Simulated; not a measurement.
# F6MgRh, LDA with spin-orbit coupling: a self-consistent calculation at fixed positions

Program: an electronic-structure code (development build), plane waves with its own PAW datasets. The cell is a known structure type with other elements put in, at an estimated volume. It was generated, and needn't be a real material.

## Input

Lengths are in Å, energies in eV and positions fractional. Keys for the starting density, mixing and convergence are left out.

```yaml
crystal:
  lattice:
    - [2.477757, 4.291595, 0.0]
    - [-2.477757, 4.291595, 0.0]
    - [0.0, -2.861064, 4.471238]
  atoms:
    - { symbol: F, position: [0.244, 0.624, 0.775] }
    - { symbol: F, position: [0.907, 0.244, 0.775] }
    - { symbol: F, position: [0.624, 0.907, 0.775] }
    - { symbol: F, position: [0.756, 0.376, 0.225] }
    - { symbol: F, position: [0.093, 0.756, 0.225] }
    - { symbol: F, position: [0.376, 0.093, 0.225] }
    - { symbol: Mg, position: [0.5, 0.5, 0.5] }
    - { symbol: Rh, position: [0.0, 0.0, 0.0], spin: 1, spin_axis: [0.5, 0.86603, 0.0] }
kpoints:
  mp_grid: { grid: [5, 5, 4], shift: [0.5, 0.5, 0.0] }
magnetization:
  noncollinear: true
  spin_orbit: true
scf:
  occupations: { method: fermi_dirac }
hamiltonian:
  pseudopotentials: { kind: paw_fr }
  xc: lda
basis:
  ecutwfc: 420
```

## Result

- Free energy: -12945.5418 eV per cell, -1618.1927 eV per atom (its zero depends on the PAW datasets)
- Energy extrapolated to zero smearing: -12945.4547 eV per cell
- Valence electrons: 69
- k-points at the start of the run: 51
- Spin: spinor wavefunctions
- Total spin moment of the cell: about (0.4, 0.7, 0.0) μB

Electrons near each atom are the smooth valence density's integral over a sphere (radii in Å: F 0.96, Mg 1.40, Rh 1.40). The spheres may overlap, only waves up to 11 Å⁻¹ are summed, and the values aren't ionic charges. The spin moments are the program's own, under a smooth weight round each atom that overlaps its neighbours', so an atom can show some of a neighbour's spin and they needn't add up to the total.

| Atom | Electrons | Spin moment (x, y, z), μB |
|---|---|---|
| F 1 | 6.75 | 0.04, 0.07, 0.00 |
| F 2 | 6.75 | 0.04, 0.07, 0.00 |
| F 3 | 6.75 | 0.04, 0.07, 0.00 |
| F 4 | 6.75 | 0.04, 0.07, 0.00 |
| F 5 | 6.75 | 0.04, 0.07, 0.00 |
| F 6 | 6.75 | 0.04, 0.07, 0.00 |
| Mg 7 | 9.42 | 0.00, 0.01, 0.00 |
| Rh 8 | 17.91 | 0.23, 0.41, 0.00 |

Long-wave Fourier components of the smooth valence density, as its integral over the cell times exp(-iG·r), in electrons:

| h k l | d, Å | Re | Im |
|---|---|---|---|
| 0 0 1 | 4.471 | 11.0 | 0.00 |
| 0 1 0 | 4.088 | 6.73 | 0.00 |
| 1 0 0 | 4.088 | 6.73 | 0.00 |
| 1 1 -1 | 4.088 | 6.73 | 0.00 |
| 0 1 -1 | 3.615 | 22.6 | 0.00 |
| 1 0 -1 | 3.615 | 22.6 | 0.00 |
| 1 1 0 | 3.615 | 22.6 | 0.00 |
| 0 1 1 | 2.642 | 13.7 | 0.00 |
| 1 0 1 | 2.642 | 13.7 | 0.00 |
| 1 1 -2 | 2.642 | 13.7 | 0.00 |
| 1 -1 0 | 2.478 | 1.27 | 0.00 |
| 1 2 -1 | 2.478 | 1.27 | 0.00 |
| 2 1 -1 | 2.478 | 1.27 | 0.00 |
| 0 1 -2 | 2.275 | 1.03 | 0.00 |

This state isn't known to be the ground state.
